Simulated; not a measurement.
# Te4Th2I4, PBE: a self-consistent calculation at fixed positions

Program: an electronic-structure code (development build), plane waves with its own PAW datasets. The cell is strained, with displaced atoms. It was generated, and needn't be a real material.

## Input

Lengths are in Å, energies in eV and positions fractional. Keys for the starting density, mixing and convergence are left out.

```yaml
crystal:
  lattice:
    - [7.604849, -0.118899, -0.037455]
    - [3.913949, -7.163952, 0.047491]
    - [2.824735, 0.022908, -7.08922]
  atoms:
    - { symbol: Te, position: [0.109775, 0.028698, 0.659036] }
    - { symbol: Te, position: [0.894152, 0.958532, 0.305609] }
    - { symbol: Th, position: [0.160871, 0.670948, 0.023678] }
    - { symbol: Th, position: [0.848914, 0.279539, 0.085342] }
    - { symbol: Te, position: [0.665668, 0.023587, 0.094089] }
    - { symbol: Te, position: [0.332649, 0.996023, 0.882551] }
    - { symbol: I, position: [0.385798, 0.610005, 0.268295] }
    - { symbol: I, position: [0.014057, 0.563439, 0.733021] }
    - { symbol: I, position: [0.572077, 0.377714, 0.738384] }
    - { symbol: I, position: [0.028475, 0.443588, 0.260787] }
kpoints:
  mp_grid: { grid: [3, 3, 3], shift: [0.0, 0.0, 0.0] }
magnetization:
  spin_polarized: false
scf:
  occupations: { method: fermi_dirac }
  lower_state_search: "off"
hamiltonian:
  pseudopotentials: { kind: paw }
  xc: pbe
basis:
  ecutwfc: 420
```

## Result

- Free energy: -84444.6082 eV per cell, -8444.4608 eV per atom (its zero depends on the PAW datasets)
- Energy extrapolated to zero smearing: -84444.5914 eV per cell
- Valence electrons: 156
- k-points at the start of the run: 14
- Spin: not polarised

Electrons near each atom are the smooth valence density's integral over a sphere (radii in Å: Te 1.40, Th 1.40, I 1.40). The spheres may overlap, only waves up to 11 Å⁻¹ are summed, and the values aren't ionic charges.

| Atom | Electrons |
|---|---|
| Te 1 | 14.06 |
| Te 2 | 14.40 |
| Th 3 | 8.75 |
| Th 4 | 8.59 |
| Te 5 | 14.19 |
| Te 6 | 14.13 |
| I 7 | 15.23 |
| I 8 | 15.10 |
| I 9 | 15.11 |
| I 10 | 15.30 |

Long-wave Fourier components of the smooth valence density, as its integral over the cell times exp(-iG·r), in electrons:

| h k l | d, Å | Re | Im |
|---|---|---|---|
| 0 1 0 | 7.101 | -0.95 | -1.79 |
| 0 0 1 | 7.074 | 21.8 | -5.64 |
| 1 1 0 | 6.406 | 17.4 | 11.9 |
| 1 0 0 | 6.224 | 22.4 | -7.96 |
| 1 1 1 | 5.804 | 11.0 | 0.07 |
| 1 0 1 | 5.738 | 3.34 | -4.48 |
| 0 1 -1 | 5.060 | -0.77 | -4.11 |
| 0 1 1 | 4.965 | 17.6 | 0.98 |
| 1 1 -1 | 4.116 | -23.9 | 7.36 |
| 1 0 -1 | 4.042 | -23.2 | 7.99 |
| 1 2 0 | 3.997 | -5.75 | -8.33 |
| 1 -1 0 | 3.866 | -19.4 | 3.24 |
| 1 2 1 | 3.816 | 42.7 | 4.21 |
| 2 1 1 | 3.768 | -3.10 | -1.63 |

This state isn't known to be the ground state.
